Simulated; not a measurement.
# Cr2F6Cs2, r2SCAN: a self-consistent calculation at fixed positions

Program: an electronic-structure code (development build), plane waves with its own PAW datasets. The cell is a known structure type with other elements put in, at an estimated volume. It was generated, and needn't be a real material.

## Input

Lengths are in Å, energies in eV and positions fractional. Keys for the starting density, mixing and convergence are left out.

```yaml
crystal:
  lattice:
    - [4.17747448, 0.0, 0.0]
    - [0.0, 4.17747448, 0.0]
    - [0.0, 0.0, 8.35494896]
  atoms:
    - { symbol: Cr, position: [0.0, 0.0, 0.0], spin: 4.0 }
    - { symbol: Cr, position: [0.0, 0.0, 0.5], spin: 4.0 }
    - { symbol: F, position: [0.5, 0.0, 0.0] }
    - { symbol: F, position: [0.5, 0.0, 0.5] }
    - { symbol: F, position: [0.0, 0.5, 0.0] }
    - { symbol: F, position: [0.0, 0.5, 0.5] }
    - { symbol: F, position: [0.0, 0.0, 0.25] }
    - { symbol: F, position: [0.0, 0.0, 0.75] }
    - { symbol: Cs, position: [0.5, 0.5, 0.25] }
    - { symbol: Cs, position: [0.5, 0.5, 0.75] }
kpoints:
  mp_grid: { grid: [4, 4, 2], shift: [0.5, 0.5, 0.5] }
magnetization:
  spin_polarized: true
scf:
  occupations: { method: fermi_dirac }
hamiltonian:
  pseudopotentials: { kind: paw }
  xc: r2scan
basis:
  ecutwfc: 500
```

## Result

- Free energy: -23006.4939 eV per cell, -2300.6494 eV per atom (its zero depends on the PAW datasets)
- Energy extrapolated to zero smearing: -23006.4693 eV per cell
- Valence electrons: 88
- k-points at the start of the run: 3
- Spin: collinear
- Total spin moment of the cell: about 8.0 μB

Electrons near each atom are the smooth valence density's integral over a sphere (radii in Å: Cr 1.40, F 0.96, Cs 1.40). The spheres may overlap, only waves up to 11 Å⁻¹ are summed, and the values aren't ionic charges. The spin moments are the program's own, from other spheres that don't overlap.

| Atom | Electrons | Spin moment, μB |
|---|---|---|
| Cr 1 | 13.28 | 3.27 |
| Cr 2 | 13.28 | 3.27 |
| F 3 | 6.76 | 0.02 |
| F 4 | 6.76 | 0.02 |
| F 5 | 6.76 | 0.02 |
| F 6 | 6.76 | 0.02 |
| F 7 | 6.76 | 0.02 |
| F 8 | 6.76 | 0.02 |
| Cs 9 | 6.75 | 0.00 |
| Cs 10 | 6.75 | 0.00 |

Long-wave Fourier components of the smooth valence density, as the integral over the cell of the density times exp(-iG·r), in electrons:

| h k l | d, Å | Re | Im |
|---|---|---|---|
| 0 0 2 | 4.178 | 24.6 | 0.00 |
| 0 1 0 | 4.178 | 24.6 | 0.00 |
| 1 0 0 | 4.178 | 24.6 | 0.00 |
| 0 1 2 | 2.954 | 13.4 | 0.00 |
| 0 1 -2 | 2.954 | 13.4 | 0.00 |
| 1 0 2 | 2.954 | 13.4 | 0.00 |
| 1 0 -2 | 2.954 | 13.4 | 0.00 |
| 1 1 0 | 2.954 | 13.4 | 0.00 |
| 1 -1 0 | 2.954 | 13.4 | 0.00 |
| 1 1 2 | 2.412 | -15.9 | 0.00 |
| 1 1 -2 | 2.412 | -15.9 | 0.00 |
| 1 -1 2 | 2.412 | -15.9 | 0.00 |
| 1 -1 -2 | 2.412 | -15.9 | 0.00 |
| 0 0 4 | 2.089 | 41.0 | 0.00 |

This state isn't known to be the ground state.
